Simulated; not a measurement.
# Se4TiO, r2SCAN with spin-orbit coupling: a self-consistent calculation at fixed positions

Program: an electronic-structure code (development build), plane waves with its own PAW datasets. The cell is a known structure type with other elements put in, at an estimated volume. It was generated, and needn't be a real material.

## Input

Lengths are in Å, energies in eV and positions fractional. Keys for the starting density, mixing and convergence are left out.

```yaml
crystal:
  lattice:
    - [5.898086, 0.0, 0.0]
    - [0.0, 3.547554, 0.0]
    - [0.0, 0.0, 5.994776]
  atoms:
    - { symbol: Se, position: [0.25, 0.0, 0.33] }
    - { symbol: Se, position: [0.75, 0.0, 0.67] }
    - { symbol: Ti, position: [0.0, 0.0, 0.0] }
    - { symbol: Se, position: [0.25, 0.5, 0.83] }
    - { symbol: Se, position: [0.75, 0.5, 0.17] }
    - { symbol: O, position: [0.0, 0.5, 0.5] }
kpoints:
  mp_grid: { grid: [3, 5, 3], shift: [0.5, 0.0, 0.5] }
magnetization:
  noncollinear: true
  spin_orbit: true
scf:
  occupations: { method: gaussian, width: 0.1593 }
hamiltonian:
  pseudopotentials: { kind: paw_fr }
  xc: r2scan
basis:
  ecutwfc: 500
```

## Result

- Free energy: -24969.1235 eV per cell, -4161.5206 eV per atom (its zero depends on the PAW datasets)
- Energy extrapolated to zero smearing: -24969.0924 eV per cell
- Valence electrons: 82
- k-points at the start of the run: 15
- Spin: spinor wavefunctions, with every site's spin moment under 0.01 μB

Electrons near each atom are the smooth valence density's integral over a sphere (radii in Å: Se 1.40, Ti 1.40, O 0.95). The spheres may overlap, only waves up to 11 Å⁻¹ are summed, and the values aren't ionic charges.

| Atom | Electrons |
|---|---|
| Se 1 | 14.70 |
| Se 2 | 14.70 |
| Ti 3 | 11.11 |
| Se 4 | 14.88 |
| Se 5 | 14.88 |
| O 6 | 5.31 |

Long-wave Fourier components of the smooth valence density, as its integral over the cell times exp(-iG·r), in electrons:

| h k l | d, Å | Re | Im |
|---|---|---|---|
| 0 0 1 | 5.995 | 4.76 | 0.00 |
| 1 0 0 | 5.898 | 15.7 | 0.00 |
| 1 0 1 | 4.204 | 3.99 | 0.00 |
| 1 0 -1 | 4.204 | 3.89 | 0.00 |
| 0 1 0 | 3.548 | 3.40 | 0.00 |
| 0 1 1 | 3.053 | -9.38 | 0.00 |
| 0 1 -1 | 3.053 | -9.38 | 0.00 |
| 1 1 0 | 3.040 | 2.89 | 0.00 |
| 1 -1 0 | 3.040 | 2.89 | 0.00 |
| 0 0 2 | 2.997 | -11.7 | 0.00 |
| 2 0 0 | 2.949 | -31.4 | 0.00 |
| 1 1 1 | 2.711 | -24.8 | 0.00 |
| 1 1 -1 | 2.711 | 46.1 | 0.00 |
| 1 -1 1 | 2.711 | -24.8 | 0.00 |

This state isn't known to be the ground state.
